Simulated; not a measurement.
# K2Sb3Sn, a composed functional: a self-consistent calculation at fixed positions

Program: an electronic-structure code (development build), plane waves with its own PAW datasets. The cell is a crystal's, with a point defect. It was generated, and needn't be a real material.

## Input

Lengths are in Å, energies in eV and positions fractional. Keys for the starting density, mixing and convergence are left out.

```yaml
crystal:
  lattice:
    - [2.200532, 3.788313, 0.031099]
    - [-2.215786, 3.79712, 0.013183]
    - [0.054124, 0.077234, 13.28234]
  atoms:
    - { symbol: K, position: [0.384126, 0.307772, 0.686964] }
    - { symbol: K, position: [0.732882, 0.595092, 0.197677] }
    - { symbol: Sb, position: [0.101407, 0.96245, 0.00354] }
    - { symbol: Sn, position: [0.960491, 0.063287, 0.52061] }
    - { symbol: Sb, position: [0.367512, 0.341179, 0.40021] }
    - { symbol: Sb, position: [0.706935, 0.653222, 0.885873] }
kpoints:
  mp_grid: { grid: [5, 5, 2], shift: [0.5, 0.0, 0.0] }
magnetization:
  spin_polarized: false
scf:
  occupations: { method: gaussian, width: 0.0165 }
  lower_state_search: "off"
hamiltonian:
  pseudopotentials: { kind: paw }
  xc: { exchange: r2scan, correlation: pbe }
basis:
  ecutwfc: 500
```

## Result

- Free energy: -28620.6826 eV per cell, -4770.1138 eV per atom (its zero depends on the PAW datasets)
- Energy extrapolated to zero smearing: -28620.6823 eV per cell
- Valence electrons: 77
- k-points at the start of the run: 26
- Spin: not polarised

Electrons near each atom are the smooth valence density's integral over a sphere (radii in Å: K 1.40, Sb 1.40, Sn 1.40). The spheres may overlap, only waves up to 11 Å⁻¹ are summed, and the values aren't ionic charges.

| Atom | Electrons |
|---|---|
| K 1 | 7.87 |
| K 2 | 7.83 |
| Sb 3 | 13.02 |
| Sn 4 | 12.18 |
| Sb 5 | 13.08 |
| Sb 6 | 13.03 |

Long-wave Fourier components of the smooth valence density, as its integral over the cell times exp(-iG·r), in electrons:

| h k l | d, Å | Re | Im |
|---|---|---|---|
| 0 0 1 | 13.281 | -0.28 | 2.24 |
| 0 0 2 | 6.641 | 19.6 | 11.8 |
| 0 0 3 | 4.427 | -0.48 | 2.98 |
| 0 1 0 | 3.823 | 0.35 | -3.86 |
| 1 0 0 | 3.810 | 2.88 | 0.35 |
| 1 1 0 | 3.792 | 4.92 | -3.07 |
| 0 1 -1 | 3.675 | 2.52 | 19.6 |
| 1 0 1 | 3.675 | 1.78 | 8.53 |
| 0 1 1 | 3.673 | -1.27 | 25.7 |
| 1 1 1 | 3.658 | -1.58 | -21.4 |
| 1 0 -1 | 3.650 | 6.55 | 8.76 |
| 1 1 -1 | 3.635 | -3.93 | -19.3 |
| 1 0 2 | 3.323 | 15.6 | -14.5 |
| 0 0 4 | 3.320 | 1.43 | 13.6 |

This state isn't known to be the ground state.
